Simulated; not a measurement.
# Se8Ti2Zr2, a composed functional: a self-consistent calculation at fixed positions

Program: an electronic-structure code (development build), plane waves with its own PAW datasets. The cell is a slab in vacuum. It was generated, and needn't be a real material.

## Input

Lengths are in Å, energies in eV and positions fractional. Keys for the starting density, mixing and convergence are left out.

```yaml
crystal:
  lattice:
    - [5.912462, 0.0, 0.0]
    - [-0.065895, -3.564527, 0.0]
    - [0.0, 0.0, 23.7838]
  atoms:
    - { symbol: Se, position: [0.332831, 0.97667, 0.185913] }
    - { symbol: Se, position: [0.328136, 0.96479, 0.432111] }
    - { symbol: Se, position: [0.669663, 0.989249, 0.061956] }
    - { symbol: Se, position: [0.671388, 0.964839, 0.307837] }
    - { symbol: Ti, position: [0.999615, 0.999682, 0.124659] }
    - { symbol: Ti, position: [0.995409, 0.956868, 0.369045] }
    - { symbol: Se, position: [0.835259, 0.479884, 0.1869] }
    - { symbol: Se, position: [0.820538, 0.464125, 0.431591] }
    - { symbol: Se, position: [0.175049, 0.49765, 0.059325] }
    - { symbol: Se, position: [0.169786, 0.470513, 0.307535] }
    - { symbol: Zr, position: [0.490703, 0.492769, 0.125009] }
    - { symbol: Zr, position: [0.493184, 0.467334, 0.370142] }
kpoints:
  mp_grid: { grid: [3, 5, 1], shift: [0.5, 0.0, 0.0] }
magnetization:
  spin_polarized: false
scf:
  occupations: { method: methfessel_paxton, width: 0.0205 }
  lower_state_search: "off"
hamiltonian:
  pseudopotentials: { kind: paw }
  xc: { exchange: r2scan, correlation: pbesol }
basis:
  ecutwfc: 500
```

## Result

- Free energy: -57307.0861 eV per cell, -4775.5905 eV per atom (its zero depends on the PAW datasets)
- Energy extrapolated to zero smearing: -57307.0861 eV per cell
- Valence electrons: 176
- k-points at the start of the run: 8
- Spin: not polarised

Electrons near each atom are the smooth valence density's integral over a sphere (radii in Å: Se 1.40, Ti 1.40, Zr 1.40). The spheres may overlap, only waves up to 11 Å⁻¹ are summed, and the values aren't ionic charges.

| Atom | Electrons |
|---|---|
| Se 1 | 15.39 |
| Se 2 | 15.34 |
| Se 3 | 15.30 |
| Se 4 | 15.34 |
| Ti 5 | 11.06 |
| Ti 6 | 11.10 |
| Se 7 | 15.26 |
| Se 8 | 15.29 |
| Se 9 | 15.25 |
| Se 10 | 15.31 |
| Zr 11 | 10.45 |
| Zr 12 | 10.48 |

Long-wave Fourier components of the smooth valence density, as its integral over the cell times exp(-iG·r), in electrons:

| h k l | d, Å | Re | Im |
|---|---|---|---|
| 0 0 1 | 23.784 | 2.28 | -118 |
| 0 0 2 | 11.892 | -3.58 | 0.31 |
| 0 0 3 | 7.928 | 4.11 | -60.0 |
| 0 0 4 | 5.946 | -39.6 | -2.83 |
| 1 0 0 | 5.912 | 0.43 | -0.60 |
| 1 0 1 | 5.737 | 0.10 | -1.68 |
| 1 0 -1 | 5.737 | 0.48 | -0.27 |
| 1 0 2 | 5.293 | -1.80 | -0.36 |
| 1 0 -2 | 5.293 | -0.20 | -0.35 |
| 0 0 5 | 4.757 | 1.65 | -3.04 |
| 1 0 3 | 4.739 | 0.32 | 0.36 |
| 1 0 -3 | 4.739 | 0.69 | -0.40 |
| 1 0 4 | 4.192 | -1.37 | -0.72 |
| 1 0 -4 | 4.192 | -0.93 | 0.30 |

This state isn't known to be the ground state.
